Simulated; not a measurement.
# Ni2O5Br2Sr3, a composed functional: a self-consistent calculation at fixed positions

Program: an electronic-structure code (development build), plane waves with its own PAW datasets. The cell is a known structure type with other elements put in, then strained and with its atoms displaced. It was generated, and needn't be a real material.

## Input

Lengths are in Å, energies in eV and positions fractional. Keys for the starting density, mixing and convergence are left out.

```yaml
crystal:
  lattice:
    - [0.031591, 3.989095, 0.046864]
    - [4.047091, 0.031591, 0.049435]
    - [1.882963, 1.862097, -12.677314]
  atoms:
    - { symbol: Ni, position: [0.896131, 0.91789, 0.156502] }
    - { symbol: Ni, position: [0.089945, 0.064434, 0.842885] }
    - { symbol: O, position: [0.998023, 0.98786, 0.004395] }
    - { symbol: O, position: [0.427134, 0.910341, 0.176701] }
    - { symbol: O, position: [0.902115, 0.410356, 0.171775] }
    - { symbol: O, position: [0.597516, 0.062951, 0.828196] }
    - { symbol: O, position: [0.084815, 0.574336, 0.825466] }
    - { symbol: Br, position: [0.800518, 0.803082, 0.415491] }
    - { symbol: Br, position: [0.224798, 0.210357, 0.58998] }
    - { symbol: Sr, position: [0.505236, 0.506684, 0.995619] }
    - { symbol: Sr, position: [0.340574, 0.341885, 0.311442] }
    - { symbol: Sr, position: [0.66032, 0.648767, 0.695288] }
kpoints:
  mp_grid: { grid: [5, 5, 2], shift: [0.0, 0.0, 0.5] }
magnetization:
  spin_polarized: false
scf:
  occupations: { method: fermi_dirac }
  lower_state_search: "off"
hamiltonian:
  pseudopotentials: { kind: paw }
  xc: { exchange: { rpw86: 0.53, b88: 0.47 }, correlation: lyp }
basis:
  ecutwfc: 420
```

## Result

- Free energy: -30908.3885 eV per cell, -2575.6990 eV per atom (its zero depends on the PAW datasets)
- Energy extrapolated to zero smearing: -30908.2691 eV per cell
- Valence electrons: 110
- k-points at the start of the run: 25
- Spin: not polarised

Electrons near each atom are the smooth valence density's integral over a sphere (radii in Å: Ni 1.38, O 0.95, Br 1.40, Sr 1.40). The spheres may overlap, only waves up to 11 Å⁻¹ are summed, and the values aren't ionic charges.

| Atom | Electrons |
|---|---|
| Ni 1 | 17.84 |
| Ni 2 | 17.66 |
| O 3 | 5.57 |
| O 4 | 5.60 |
| O 5 | 5.58 |
| O 6 | 5.61 |
| O 7 | 5.60 |
| Br 8 | 6.16 |
| Br 9 | 6.17 |
| Sr 10 | 7.93 |
| Sr 11 | 8.04 |
| Sr 12 | 8.07 |

Long-wave Fourier components of the smooth valence density, as its integral over the cell times exp(-iG·r), in electrons:

| h k l | d, Å | Re | Im |
|---|---|---|---|
| 0 0 1 | 12.720 | 27.7 | 0.44 |
| 0 0 2 | 6.360 | -19.0 | 0.49 |
| 0 0 3 | 4.240 | -27.3 | -0.62 |
| 0 1 0 | 4.011 | 21.4 | 2.16 |
| 0 1 1 | 3.981 | 19.9 | 1.73 |
| 1 0 0 | 3.954 | 18.8 | 2.23 |
| 1 0 1 | 3.926 | 22.4 | 2.40 |
| 0 1 -1 | 3.686 | 8.45 | 1.82 |
| 1 0 -1 | 3.641 | 3.97 | 0.99 |
| 0 1 2 | 3.618 | 6.02 | 0.45 |
| 1 0 2 | 3.577 | 10.9 | 0.04 |
| 0 1 -2 | 3.205 | -15.8 | -0.85 |
| 0 0 4 | 3.180 | -18.6 | 0.11 |
| 1 0 -2 | 3.175 | -18.9 | -1.15 |

This state isn't known to be the ground state.
